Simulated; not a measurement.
# Sn2S2Ni3, r2SCAN +U: a self-consistent calculation at fixed positions

Program: an electronic-structure code (development build), plane waves with its own PAW datasets. The cell matches entry 1524229 of the Crystallography Open Database, at 1.049 times its volume per atom.

## Input

Lengths are in Å, energies in eV and positions fractional. Keys for the starting density, mixing and convergence are left out.

```yaml
crystal:
  lattice:
    - [5.49125875, 0.0, 0.0]
    - [2.6889995, 4.78782078, 0.0]
    - [2.6889995, 1.57383906, 4.52175283]
  atoms:
    - { symbol: Sn, position: [0.5, 0.5, 0.5] }
    - { symbol: S, position: [0.215, 0.215, 0.215] }
    - { symbol: S, position: [0.785, 0.785, 0.785] }
    - { symbol: Sn, position: [0.0, 0.0, 0.0] }
    - { symbol: Ni, position: [0.0, 0.5, 0.5], spin: 2.0 }
    - { symbol: Ni, position: [0.5, 0.0, 0.5], spin: 2.0 }
    - { symbol: Ni, position: [0.5, 0.5, 0.0], spin: 2.0 }
kpoints:
  mp_grid: { grid: [4, 4, 4], shift: [0.0, 0.0, 0.0] }
magnetization:
  spin_polarized: true
scf:
  occupations: { method: fermi_dirac }
hamiltonian:
  pseudopotentials: { kind: paw }
  xc: r2scan
  hubbard:
    projectors: all-electron-ortho-atomic
    sites: [{ species: Ni, l: d, u_eff: 2.06 }]
total_charge: 1
basis:
  ecutwfc: 500
```

## Result

- Free energy: -31436.7542 eV per cell, -4490.9649 eV per atom (its zero depends on the PAW datasets)
- Energy extrapolated to zero smearing: -31436.7175 eV per cell
- Valence electrons: 93
- k-points at the start of the run: 13
- Spin: collinear
- Total spin moment of the cell: about 1.4 μB

Electrons near each atom are the smooth valence density's integral over a sphere (radii in Å: Sn 1.40, S 1.32, Ni 1.38). The spheres may overlap, only waves up to 11 Å⁻¹ are summed, and the values aren't ionic charges. The spin moments are the program's own, from other spheres that don't overlap.

| Atom | Electrons | Spin moment, μB |
|---|---|---|
| Sn 1 | 12.00 | 0.02 |
| S 2 | 5.35 | -0.01 |
| S 3 | 5.35 | -0.01 |
| Sn 4 | 12.04 | -0.03 |
| Ni 5 | 17.74 | 0.55 |
| Ni 6 | 17.74 | 0.55 |
| Ni 7 | 17.74 | 0.55 |

Long-wave Fourier components of the smooth valence density, as its integral over the cell times exp(-iG·r), in electrons:

| h k l | d, Å | Re | Im |
|---|---|---|---|
| 1 0 0 | 4.522 | -13.9 | 0.00 |
| 0 0 1 | 4.522 | -13.9 | 0.00 |
| 0 1 0 | 4.522 | -13.9 | 0.00 |
| 1 1 1 | 4.460 | 42.1 | 0.00 |
| 0 1 1 | 3.902 | -2.16 | 0.00 |
| 1 0 1 | 3.902 | -2.16 | 0.00 |
| 1 1 0 | 3.902 | -2.16 | 0.00 |
| 0 1 -1 | 2.774 | 6.43 | 0.00 |
| 1 0 -1 | 2.774 | 6.43 | 0.00 |
| 1 -1 0 | 2.774 | 6.43 | 0.00 |
| 1 1 2 | 2.745 | 4.68 | 0.00 |
| 1 2 1 | 2.745 | 4.68 | 0.00 |
| 2 1 1 | 2.745 | 4.68 | 0.00 |
| 1 1 -1 | 2.364 | 36.2 | 0.00 |

This state isn't known to be the ground state.
